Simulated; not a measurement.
# Nb6Ir2, PBE: a self-consistent calculation at fixed positions

Program: an electronic-structure code (development build), plane waves with its own PAW datasets. The cell is a known structure type with other elements put in, at an estimated volume. It was generated, and needn't be a real material.

## Input

Lengths are in Å, energies in eV and positions fractional. Keys for the starting density, mixing and convergence are left out.

```yaml
crystal:
  lattice:
    - [5.05644562, 0.0, 0.0]
    - [0.0, 5.05644562, 0.0]
    - [0.0, 0.0, 5.05644562]
  atoms:
    - { symbol: Nb, position: [0.25, 0.0, 0.5], spin: 1, spin_axis: [0.12391, 0.6824, -0.7204] }
    - { symbol: Nb, position: [0.5, 0.75, 0.0], spin: 1, spin_axis: [-0.68702, 0.07784, -0.72246] }
    - { symbol: Nb, position: [0.75, 0.0, 0.5], spin: 1, spin_axis: [-0.23417, -0.49073, 0.83926] }
    - { symbol: Nb, position: [0.5, 0.25, 0.0], spin: 1, spin_axis: [0.64004, -0.02995, -0.76776] }
    - { symbol: Nb, position: [0.0, 0.5, 0.75], spin: 1, spin_axis: [-0.62449, -0.60708, 0.49139] }
    - { symbol: Nb, position: [0.0, 0.5, 0.25], spin: 1, spin_axis: [0.48884, -0.71713, 0.49675] }
    - { symbol: Ir, position: [0.0, 0.0, 0.0], spin: 1, spin_axis: [0.03635, 0.95891, -0.28139] }
    - { symbol: Ir, position: [0.5, 0.5, 0.5], spin: 1, spin_axis: [-0.54838, 0.46884, -0.69243] }
kpoints:
  mp_grid: { grid: [4, 4, 4], shift: [0.0, 0.0, 0.0] }
magnetization:
  noncollinear: true
  spin_orbit: false
scf:
  occupations: { method: methfessel_paxton, width: 0.0638 }
hamiltonian:
  pseudopotentials: { kind: paw }
  xc: pbe
basis:
  ecutwfc: 420
```

## Result

- Free energy: -51187.5385 eV per cell, -6398.4423 eV per atom (its zero depends on the PAW datasets)
- Energy extrapolated to zero smearing: -51187.5373 eV per cell
- Valence electrons: 112
- k-points at the start of the run: 64
- Spin: spinor wavefunctions, with every site's spin moment under 0.01 μB

Electrons near each atom are the smooth valence density's integral over a sphere (radii in Å: Nb 1.40, Ir 1.40). The spheres may overlap, only waves up to 11 Å⁻¹ are summed, and the values aren't ionic charges.

| Atom | Electrons |
|---|---|
| Nb 1 | 11.68 |
| Nb 2 | 11.68 |
| Nb 3 | 11.68 |
| Nb 4 | 11.68 |
| Nb 5 | 11.68 |
| Nb 6 | 11.68 |
| Ir 7 | 16.19 |
| Ir 8 | 16.19 |

Long-wave Fourier components of the smooth valence density, as its integral over the cell times exp(-iG·r), in electrons:

| h k l | d, Å | Re | Im |
|---|---|---|---|
| 0 1 1 | 3.575 | 6.87 | 0.00 |
| 0 1 -1 | 3.575 | 6.87 | 0.00 |
| 1 0 1 | 3.575 | 6.87 | 0.00 |
| 1 0 -1 | 3.575 | 6.87 | 0.00 |
| 1 1 0 | 3.575 | 6.87 | 0.00 |
| 1 -1 0 | 3.575 | 6.87 | 0.00 |
| 0 0 2 | 2.528 | 27.5 | 0.00 |
| 0 2 0 | 2.528 | 27.5 | 0.00 |
| 2 0 0 | 2.528 | 27.5 | 0.00 |
| 0 1 2 | 2.261 | 18.4 | 0.00 |
| 0 1 -2 | 2.261 | 18.4 | 0.00 |
| 0 2 1 | 2.261 | -18.4 | 0.00 |
| 0 2 -1 | 2.261 | -18.4 | 0.00 |
| 1 0 2 | 2.261 | -18.4 | 0.00 |

This state isn't known to be the ground state.
